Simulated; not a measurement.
# HSnGaY, r2SCAN: a self-consistent calculation at fixed positions

Program: an electronic-structure code (development build), plane waves with its own PAW datasets. The cell is a known structure type with other elements put in, at an estimated volume. It was generated, and needn't be a real material.

## Input

Lengths are in Å, energies in eV and positions fractional. Keys for the starting density, mixing and convergence are left out.

```yaml
crystal:
  lattice:
    - [2.174895, 3.767023, 0.0]
    - [-2.174895, 3.767023, 0.0]
    - [0.0, 0.0, 4.927784]
  atoms:
    - { symbol: H, position: [0.6667, 0.6666, 0.964] }
    - { symbol: Sn, position: [0.3333, 0.3334, 0.4465] }
    - { symbol: Ga, position: [0.6667, 0.6666, 0.6164] }
    - { symbol: "Y", position: [0.0, 0.0, 0.0] }
kpoints:
  mp_grid: { grid: [5, 5, 4], shift: [0.0, 0.0, 0.0] }
magnetization:
  spin_polarized: false
scf:
  occupations: { method: fermi_dirac }
  lower_state_search: "off"
hamiltonian:
  pseudopotentials: { kind: paw }
  xc: r2scan
basis:
  ecutwfc: 500
```

## Result

- Free energy: -13705.7203 eV per cell, -3426.4301 eV per atom (its zero depends on the PAW datasets)
- Energy extrapolated to zero smearing: -13705.6832 eV per cell
- Valence electrons: 39
- k-points at the start of the run: 33
- Spin: not polarised

Electrons near each atom are the smooth valence density's integral over a sphere (radii in Å: H 0.66, Sn 1.40, Ga 1.40, Y 1.40). The spheres may overlap, only waves up to 11 Å⁻¹ are summed, and the values aren't ionic charges.

| Atom | Electrons |
|---|---|
| H 1 | 0.66 |
| Sn 2 | 12.42 |
| Ga 3 | 12.29 |
| Y 4 | 8.74 |

Long-wave Fourier components of the smooth valence density, as its integral over the cell times exp(-iG·r), in electrons:

| h k l | d, Å | Re | Im |
|---|---|---|---|
| 0 0 1 | 4.928 | -10.1 | 3.94 |
| 0 1 0 | 3.767 | -3.87 | 1.06 |
| 1 0 0 | 3.767 | -3.86 | 1.06 |
| 1 1 0 | 3.767 | -3.86 | -1.06 |
| 0 1 1 | 2.993 | 4.30 | -0.36 |
| 0 1 -1 | 2.993 | 19.8 | 3.11 |
| 1 0 1 | 2.993 | 4.29 | -0.36 |
| 1 0 -1 | 2.993 | 19.7 | 3.11 |
| 1 1 1 | 2.993 | 19.7 | -3.11 |
| 1 1 -1 | 2.993 | 4.29 | 0.36 |
| 0 0 2 | 2.464 | 10.7 | -3.66 |
| 1 -1 0 | 2.175 | 17.0 | 0.00 |
| 1 2 0 | 2.175 | 17.0 | 0.00 |
| 2 1 0 | 2.175 | 17.0 | 0.00 |

This state isn't known to be the ground state.
